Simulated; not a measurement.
# Sn8H32, r2SCAN: a self-consistent calculation at fixed positions

Program: an electronic-structure code (development build), plane waves with its own PAW datasets. The cell is a slab in vacuum. It was generated, and needn't be a real material.

## Input

Lengths are in Å, energies in eV and positions fractional. Keys for the starting density, mixing and convergence are left out.

```yaml
crystal:
  lattice:
    - [8.116804, 0.0, 0.0]
    - [-1.842254, 7.798328, 0.0]
    - [0.0, 0.0, 25.30578741]
  atoms:
    - { symbol: Sn, position: [0.943351, 0.945094, 0.66410846] }
    - { symbol: Sn, position: [0.287359, 0.803092, 0.36957997] }
    - { symbol: Sn, position: [0.845949, 0.850206, 0.46911174] }
    - { symbol: Sn, position: [0.387668, 0.905737, 0.5682223] }
    - { symbol: Sn, position: [0.951019, 0.285879, 0.33589154] }
    - { symbol: Sn, position: [0.495171, 0.330795, 0.43383966] }
    - { symbol: Sn, position: [0.051597, 0.37867, 0.53181978] }
    - { symbol: Sn, position: [0.59604, 0.437124, 0.63203656] }
    - { symbol: H, position: [0.099679, 0.840919, 0.34472319] }
    - { symbol: H, position: [0.651122, 0.891965, 0.4432802] }
    - { symbol: H, position: [0.207199, 0.948012, 0.54185192] }
    - { symbol: H, position: [0.756228, 0.991177, 0.64210157] }
    - { symbol: H, position: [0.725481, 0.73047, 0.33855289] }
    - { symbol: H, position: [0.277722, 0.785497, 0.43839949] }
    - { symbol: H, position: [0.826502, 0.835079, 0.53871055] }
    - { symbol: H, position: [0.373832, 0.879397, 0.63653066] }
    - { symbol: H, position: [0.13117, 0.238875, 0.36108564] }
    - { symbol: H, position: [0.682004, 0.29339, 0.45873536] }
    - { symbol: H, position: [0.234075, 0.339906, 0.56037406] }
    - { symbol: H, position: [0.787747, 0.389967, 0.65653094] }
    - { symbol: H, position: [0.510781, 0.348055, 0.36466466] }
    - { symbol: H, position: [0.065505, 0.408942, 0.46468511] }
    - { symbol: H, position: [0.614246, 0.452344, 0.56217655] }
    - { symbol: H, position: [0.169625, 0.502888, 0.66050695] }
    - { symbol: H, position: [0.316943, 0.616234, 0.34201773] }
    - { symbol: H, position: [0.863142, 0.662705, 0.44161611] }
    - { symbol: H, position: [0.412371, 0.714802, 0.53957633] }
    - { symbol: H, position: [0.963658, 0.76002, 0.63847412] }
    - { symbol: H, position: [0.454867, 0.968808, 0.35629661] }
    - { symbol: H, position: [0.007371, 0.014572, 0.45406655] }
    - { symbol: H, position: [0.56028, 0.064415, 0.55541551] }
    - { symbol: H, position: [0.108897, 0.113406, 0.65364472] }
    - { symbol: H, position: [0.929638, 0.473173, 0.36103548] }
    - { symbol: H, position: [0.476376, 0.525557, 0.46267678] }
    - { symbol: H, position: [0.025063, 0.571349, 0.56006615] }
    - { symbol: H, position: [0.57582, 0.618885, 0.65968701] }
    - { symbol: H, position: [0.785159, 0.115403, 0.35073953] }
    - { symbol: H, position: [0.327326, 0.161071, 0.44798707] }
    - { symbol: H, position: [0.880844, 0.214009, 0.54743148] }
    - { symbol: H, position: [0.436826, 0.265855, 0.64649361] }
kpoints:
  mp_grid: { grid: [3, 3, 1], shift: [0.0, 0.5, 0.0] }
magnetization:
  spin_polarized: false
scf:
  occupations: { method: gaussian, width: 0.0133 }
  lower_state_search: "off"
hamiltonian:
  pseudopotentials: { kind: paw }
  xc: r2scan
efield:
  axis: 3
  dipole_correction: true
basis:
  ecutwfc: 500
```

## Result

- Free energy: -48799.3771 eV per cell, -1219.9844 eV per atom (its zero depends on the PAW datasets)
- Energy extrapolated to zero smearing: -48799.3749 eV per cell
- Valence electrons: 144
- k-points at the start of the run: 5
- Spin: not polarised

Electrons near each atom are the smooth valence density's integral over a sphere (radii in Å: Sn 1.40, H 0.66). The spheres may overlap, only waves up to 11 Å⁻¹ are summed, and the values aren't ionic charges.

| Atom | Electrons |
|---|---|
| Sn 1 | 12.42 |
| Sn 2 | 12.54 |
| Sn 3 | 12.52 |
| Sn 4 | 12.55 |
| Sn 5 | 12.41 |
| Sn 6 | 12.50 |
| Sn 7 | 12.51 |
| Sn 8 | 12.54 |
| H 9 | 0.65 |
| H 10 | 0.62 |
| H 11 | 0.66 |
| H 12 | 0.64 |
| H 13 | 0.47 |
| H 14 | 0.65 |
| H 15 | 0.64 |
| H 16 | 0.65 |
| H 17 | 0.65 |
| H 18 | 0.65 |
| H 19 | 0.65 |
| H 20 | 0.63 |
| H 21 | 0.64 |
| H 22 | 0.66 |
| H 23 | 0.63 |
| H 24 | 0.47 |
| H 25 | 0.66 |
| H 26 | 0.66 |
| H 27 | 0.65 |
| H 28 | 0.67 |
| H 29 | 0.66 |
| H 30 | 0.68 |
| H 31 | 0.67 |
| H 32 | 0.65 |
| H 33 | 0.66 |
| H 34 | 0.64 |
| H 35 | 0.64 |
| H 36 | 0.68 |
| H 37 | 0.64 |
| H 38 | 0.65 |
| H 39 | 0.65 |
| H 40 | 0.67 |

Long-wave Fourier components of the smooth valence density, as its integral over the cell times exp(-iG·r), in electrons:

| h k l | d, Å | Re | Im |
|---|---|---|---|
| 0 0 1 | 25.306 | -110 | 0.48 |
| 0 0 2 | 12.653 | 36.1 | -0.48 |
| 0 0 3 | 8.435 | 22.1 | 0.00 |
| 1 0 0 | 7.899 | 7.27 | 0.84 |
| 0 1 0 | 7.798 | 3.71 | -2.87 |
| 1 0 1 | 7.540 | -10.1 | -2.67 |
| 1 0 -1 | 7.540 | 6.92 | 4.46 |
| 0 1 1 | 7.452 | -6.52 | 5.06 |
| 0 1 -1 | 7.452 | 3.03 | -2.66 |
| 1 0 2 | 6.701 | 1.17 | 0.22 |
| 1 0 -2 | 6.701 | -15.2 | -6.73 |
| 0 1 2 | 6.639 | 1.61 | -1.01 |
| 0 1 -2 | 6.639 | -5.16 | 4.30 |
| 0 0 4 | 6.326 | -30.5 | 0.47 |

This state isn't known to be the ground state.
